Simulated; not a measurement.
# Cu6S6, r2SCAN: a self-consistent calculation at fixed positions

Program: an electronic-structure code (development build), plane waves with its own PAW datasets. The cell matches entry 9009723 of the Crystallography Open Database, at 1.023 times its volume per atom.

## Input

Lengths are in Å, energies in eV and positions fractional. Keys for the starting density, mixing and convergence are left out.

```yaml
crystal:
  lattice:
    - [3.82528501, 0.0, 0.0]
    - [-1.91264251, 3.31279154, 0.0]
    - [0.0, 0.0, 16.50838226]
  atoms:
    - { symbol: Cu, position: [0.33333, 0.66667, 0.75] }
    - { symbol: Cu, position: [0.66666, 0.33333, 0.25] }
    - { symbol: Cu, position: [0.33333, 0.66667, 0.10724] }
    - { symbol: Cu, position: [0.66666, 0.33333, 0.60724] }
    - { symbol: Cu, position: [0.33333, 0.66667, 0.39276] }
    - { symbol: Cu, position: [0.66667, 0.33334, 0.89276] }
    - { symbol: S, position: [0.33333, 0.66667, 0.25] }
    - { symbol: S, position: [0.66666, 0.33333, 0.75] }
    - { symbol: S, position: [0.0, 0.0, 0.0637] }
    - { symbol: S, position: [0.0, 0.0, 0.5637] }
    - { symbol: S, position: [0.0, 0.0, 0.4363] }
    - { symbol: S, position: [0.0, 0.0, 0.9363] }
kpoints:
  mp_grid: { grid: [5, 5, 1], shift: [0.0, 0.0, 0.5] }
magnetization:
  spin_polarized: false
scf:
  occupations: { method: fermi_dirac }
  lower_state_search: "off"
hamiltonian:
  pseudopotentials: { kind: paw }
  xc: r2scan
basis:
  ecutwfc: 500
```

## Result

- Free energy: -45225.7613 eV per cell, -3768.8134 eV per atom (its zero depends on the PAW datasets)
- Energy extrapolated to zero smearing: -45225.6960 eV per cell
- Valence electrons: 150
- k-points at the start of the run: 5
- Spin: not polarised

Electrons near each atom are the smooth valence density's integral over a sphere (radii in Å: Cu 1.40, S 1.32). The spheres may overlap, only waves up to 11 Å⁻¹ are summed, and the values aren't ionic charges.

| Atom | Electrons |
|---|---|
| Cu 1 | 18.84 |
| Cu 2 | 18.84 |
| Cu 3 | 18.68 |
| Cu 4 | 18.68 |
| Cu 5 | 18.68 |
| Cu 6 | 18.68 |
| S 7 | 5.60 |
| S 8 | 5.60 |
| S 9 | 5.50 |
| S 10 | 5.50 |
| S 11 | 5.50 |
| S 12 | 5.50 |

Long-wave Fourier components of the smooth valence density, as its integral over the cell times exp(-iG·r), in electrons:

| h k l | d, Å | Re | Im |
|---|---|---|---|
| 0 0 2 | 8.254 | -16.2 | 0.00 |
| 0 0 4 | 4.127 | -18.9 | 0.00 |
| 1 0 0 | 3.313 | -36.7 | 0.00 |
| 1 -1 0 | 3.313 | -36.7 | 0.00 |
| 0 1 0 | 3.313 | -36.7 | 0.00 |
| 1 0 1 | 3.248 | -11.6 | 0.00 |
| 1 0 -1 | 3.248 | 11.6 | 0.00 |
| 1 -1 1 | 3.248 | 11.6 | 0.00 |
| 1 -1 -1 | 3.248 | -11.6 | 0.00 |
| 0 1 1 | 3.248 | 11.6 | 0.00 |
| 0 1 -1 | 3.248 | -11.6 | 0.00 |
| 1 -1 2 | 3.074 | 18.3 | 0.00 |
| 1 -1 -2 | 3.074 | 18.3 | 0.00 |
| 0 1 2 | 3.074 | 18.3 | 0.00 |

This state isn't known to be the ground state.
